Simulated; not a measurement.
# O12Ti2Sr4Fe2, PBE +U: a self-consistent calculation at fixed positions

Program: an electronic-structure code (development build), plane waves with its own PAW datasets. The cell is a known structure type with other elements put in, at an estimated volume. It was generated, and needn't be a real material.

## Input

Lengths are in Å, energies in eV and positions fractional. Keys for the starting density, mixing and convergence are left out.

```yaml
crystal:
  lattice:
    - [0.0, 7.87819703, 7.87819703]
    - [3.93909851, 0.0, 3.93909851]
    - [3.93909851, 3.93909851, 0.0]
  atoms:
    - { symbol: O, position: [0.375, 0.25, 0.25] }
    - { symbol: O, position: [0.875, 0.25, 0.25] }
    - { symbol: O, position: [0.125, 0.75, 0.25] }
    - { symbol: O, position: [0.625, 0.75, 0.25] }
    - { symbol: O, position: [0.125, 0.75, 0.75] }
    - { symbol: O, position: [0.625, 0.75, 0.75] }
    - { symbol: O, position: [0.375, 0.25, 0.75] }
    - { symbol: O, position: [0.875, 0.25, 0.75] }
    - { symbol: O, position: [0.125, 0.25, 0.75] }
    - { symbol: O, position: [0.625, 0.25, 0.75] }
    - { symbol: O, position: [0.375, 0.75, 0.25] }
    - { symbol: O, position: [0.875, 0.75, 0.25] }
    - { symbol: Ti, position: [0.25, 0.5, 0.5] }
    - { symbol: Ti, position: [0.75, 0.5, 0.5] }
    - { symbol: Sr, position: [0.125, 0.25, 0.25] }
    - { symbol: Sr, position: [0.625, 0.25, 0.25] }
    - { symbol: Sr, position: [0.375, 0.75, 0.75] }
    - { symbol: Sr, position: [0.875, 0.75, 0.75] }
    - { symbol: Fe, position: [0.0, 0.0, 0.0] }
    - { symbol: Fe, position: [0.5, 0.0, 0.0] }
kpoints:
  mp_grid: { grid: [2, 4, 4], shift: [0.0, 0.0, 0.0] }
magnetization:
  spin_polarized: true
scf:
  occupations: { method: fermi_dirac }
hamiltonian:
  pseudopotentials: { kind: paw }
  xc: pbe
  hubbard:
    projectors: all-electron-ortho-atomic
    sites:
      - { species: Fe, l: d, u_eff: 2.46 }
      - { species: Ti, l: d, u_eff: 3.46 }
total_charge: 1
basis:
  ecutwfc: 420
```

## Result

- Free energy: -34967.5645 eV per cell, -1748.3782 eV per atom (its zero depends on the PAW datasets)
- Energy extrapolated to zero smearing: -34967.4717 eV per cell
- Valence electrons: 167
- k-points at the start of the run: 8
- Spin: collinear
- Total spin moment of the cell: about 7.3 μB

Electrons near each atom are the smooth valence density's integral over a sphere (radii in Å: O 0.95, Ti 1.40, Sr 1.40, Fe 1.40). The spheres may overlap, only waves up to 11 Å⁻¹ are summed, and the values aren't ionic charges. The spin moments are the program's own, from other spheres that don't overlap.

| Atom | Electrons | Spin moment, μB |
|---|---|---|
| O 1 | 5.66 | 0.01 |
| O 2 | 5.66 | 0.01 |
| O 3 | 5.66 | 0.01 |
| O 4 | 5.66 | 0.01 |
| O 5 | 5.66 | 0.01 |
| O 6 | 5.66 | 0.01 |
| O 7 | 5.66 | 0.01 |
| O 8 | 5.66 | 0.01 |
| O 9 | 5.66 | 0.01 |
| O 10 | 5.66 | 0.01 |
| O 11 | 5.66 | 0.01 |
| O 12 | 5.66 | 0.01 |
| Ti 13 | 11.76 | 0.06 |
| Ti 14 | 11.76 | 0.06 |
| Sr 15 | 8.02 | 0.00 |
| Sr 16 | 8.02 | 0.00 |
| Sr 17 | 8.02 | 0.00 |
| Sr 18 | 8.02 | 0.00 |
| Fe 19 | 16.12 | 3.20 |
| Fe 20 | 16.12 | 3.20 |

Long-wave Fourier components of the smooth valence density, as its integral over the cell times exp(-iG·r), in electrons:

| h k l | d, Å | Re | Im |
|---|---|---|---|
| 2 0 0 | 4.548 | 8.28 | 0.00 |
| 0 1 0 | 4.548 | 8.28 | 0.00 |
| 2 1 1 | 4.548 | 8.28 | 0.00 |
| 0 0 1 | 4.548 | 8.28 | 0.00 |
| 0 1 1 | 3.939 | 38.3 | 0.00 |
| 2 1 0 | 3.939 | 38.3 | 0.00 |
| 2 0 1 | 3.939 | 38.3 | 0.00 |
| 2 0 -1 | 2.785 | 34.4 | 0.00 |
| 2 -1 0 | 2.785 | 34.4 | 0.00 |
| 4 1 1 | 2.785 | 34.4 | 0.00 |
| 2 2 1 | 2.785 | 34.4 | 0.00 |
| 0 1 -1 | 2.785 | 34.4 | 0.00 |
| 2 1 2 | 2.785 | 34.4 | 0.00 |
| 4 1 0 | 2.375 | 7.64 | 0.00 |

This state isn't known to be the ground state.
